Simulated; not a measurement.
# Au2Ba2Sb2, PBE: a self-consistent calculation at fixed positions

Program: an electronic-structure code (development build), plane waves with its own PAW datasets. The cell matches entry 1510593 of the Crystallography Open Database, at 0.990 times its volume per atom.

## Input

Lengths are in Å, energies in eV and positions fractional. Keys for the starting density, mixing and convergence are left out.

```yaml
crystal:
  lattice:
    - [4.729689, 0.0, 0.0]
    - [-2.364844, 4.096034, 0.0]
    - [0.0, 0.0, 9.266044]
  atoms:
    - { symbol: Au, position: [0.0, 0.0, 0.0] }
    - { symbol: Au, position: [0.0, 0.0, 0.5] }
    - { symbol: Ba, position: [0.3333, 0.6667, 0.25] }
    - { symbol: Ba, position: [0.6666, 0.3333, 0.75] }
    - { symbol: Sb, position: [0.3333, 0.6667, 0.75] }
    - { symbol: Sb, position: [0.6666, 0.3333, 0.25] }
kpoints:
  mp_grid: { grid: [5, 5, 2], shift: [0.0, 0.0, 0.0] }
magnetization:
  spin_polarized: false
scf:
  occupations: { method: fermi_dirac, width: 0.0655 }
  lower_state_search: "off"
hamiltonian:
  pseudopotentials: { kind: paw }
  xc: pbe
basis:
  ecutwfc: 420
```

## Result

- Free energy: -51162.7590 eV per cell, -8527.1265 eV per atom (its zero depends on the PAW datasets)
- Energy extrapolated to zero smearing: -51162.7370 eV per cell
- Valence electrons: 88
- k-points at the start of the run: 18
- Spin: not polarised

Electrons near each atom are the smooth valence density's integral over a sphere (radii in Å: Au 1.40, Ba 1.40, Sb 1.40). The spheres may overlap, only waves up to 11 Å⁻¹ are summed, and the values aren't ionic charges.

| Atom | Electrons |
|---|---|
| Au 1 | 17.68 |
| Au 2 | 17.68 |
| Ba 3 | 7.68 |
| Ba 4 | 7.68 |
| Sb 5 | 13.33 |
| Sb 6 | 13.33 |

Long-wave Fourier components of the smooth valence density, as its integral over the cell times exp(-iG·r), in electrons:

| h k l | d, Å | Re | Im |
|---|---|---|---|
| 0 0 2 | 4.633 | -4.97 | 0.00 |
| 0 1 0 | 4.096 | 12.8 | 0.00 |
| 1 0 0 | 4.096 | 12.8 | -0.01 |
| 1 -1 0 | 4.096 | 12.8 | -0.01 |
| 0 1 1 | 3.746 | -9.79 | 0.00 |
| 0 1 -1 | 3.746 | 9.79 | 0.00 |
| 1 0 1 | 3.746 | 9.79 | 0.00 |
| 1 0 -1 | 3.746 | -9.79 | 0.00 |
| 1 -1 1 | 3.746 | -9.79 | 0.00 |
| 1 -1 -1 | 3.746 | 9.79 | 0.00 |
| 0 1 2 | 3.069 | 36.5 | 0.00 |
| 0 1 -2 | 3.069 | 36.5 | 0.00 |
| 1 0 2 | 3.069 | 36.5 | 0.00 |
| 1 0 -2 | 3.069 | 36.5 | 0.00 |

This state isn't known to be the ground state.
